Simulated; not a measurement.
# Ni4Er2, r2SCAN: a self-consistent calculation at fixed positions

Program: an electronic-structure code (development build), plane waves with its own PAW datasets. The cell is a known structure type with other elements put in, at an estimated volume. It was generated, and needn't be a real material.

## Input

Lengths are in Å, energies in eV and positions fractional. Keys for the starting density, mixing and convergence are left out.

```yaml
crystal:
  lattice:
    - [0.0, 3.582632, 3.582632]
    - [3.582632, 0.0, 3.582632]
    - [3.582632, 3.582632, 0.0]
  atoms:
    - { symbol: Ni, position: [0.625, 0.625, 0.625] }
    - { symbol: Ni, position: [0.125, 0.625, 0.625] }
    - { symbol: Ni, position: [0.625, 0.625, 0.125] }
    - { symbol: Ni, position: [0.625, 0.125, 0.625] }
    - { symbol: Er, position: [0.0, 0.0, 0.0] }
    - { symbol: Er, position: [0.25, 0.25, 0.25] }
kpoints:
  mp_grid: { grid: [4, 4, 4], shift: [0.0, 0.0, 0.0] }
magnetization:
  spin_polarized: false
scf:
  occupations: { method: cold, width: 0.0183 }
hamiltonian:
  pseudopotentials: { kind: paw }
  xc: r2scan
basis:
  ecutwfc: 500
```

## Result

- Free energy: -47576.0218 eV per cell, -7929.3370 eV per atom (its zero depends on the PAW datasets)
- Energy extrapolated to zero smearing: -47576.0209 eV per cell
- Valence electrons: 116
- k-points at the start of the run: 36 (the crystal's symmetry wasn't imposed)
- Spin: not polarised

Electrons near each atom are the smooth valence density's integral over a sphere (radii in Å: Ni 1.38, Er 1.40). The spheres may overlap, only waves up to 11 Å⁻¹ are summed, and the values aren't ionic charges.

| Atom | Electrons |
|---|---|
| Ni 1 | 17.77 |
| Ni 2 | 17.77 |
| Ni 3 | 17.77 |
| Ni 4 | 17.77 |
| Er 5 | 20.11 |
| Er 6 | 20.11 |

Long-wave Fourier components of the smooth valence density, as its integral over the cell times exp(-iG·r), in electrons:

| h k l | d, Å | Re | Im |
|---|---|---|---|
| 0 1 0 | 4.137 | -4.62 | 4.62 |
| 1 0 0 | 4.137 | -4.61 | 4.61 |
| 1 1 1 | 4.137 | -4.61 | -4.61 |
| 0 0 1 | 4.137 | -4.61 | 4.61 |
| 0 1 -1 | 2.533 | 25.7 | 0.00 |
| 1 0 -1 | 2.533 | 25.7 | 0.00 |
| 1 2 1 | 2.533 | 25.7 | 0.00 |
| 1 -1 0 | 2.533 | 25.7 | 0.00 |
| 2 1 1 | 2.533 | 25.7 | 0.00 |
| 1 1 2 | 2.533 | 25.7 | 0.00 |
| 0 2 1 | 2.160 | 26.9 | 26.9 |
| 1 1 -1 | 2.160 | 26.9 | -26.9 |
| 1 2 0 | 2.160 | 26.9 | 26.9 |
| 1 -1 1 | 2.160 | 26.9 | -26.9 |

This state isn't known to be the ground state.
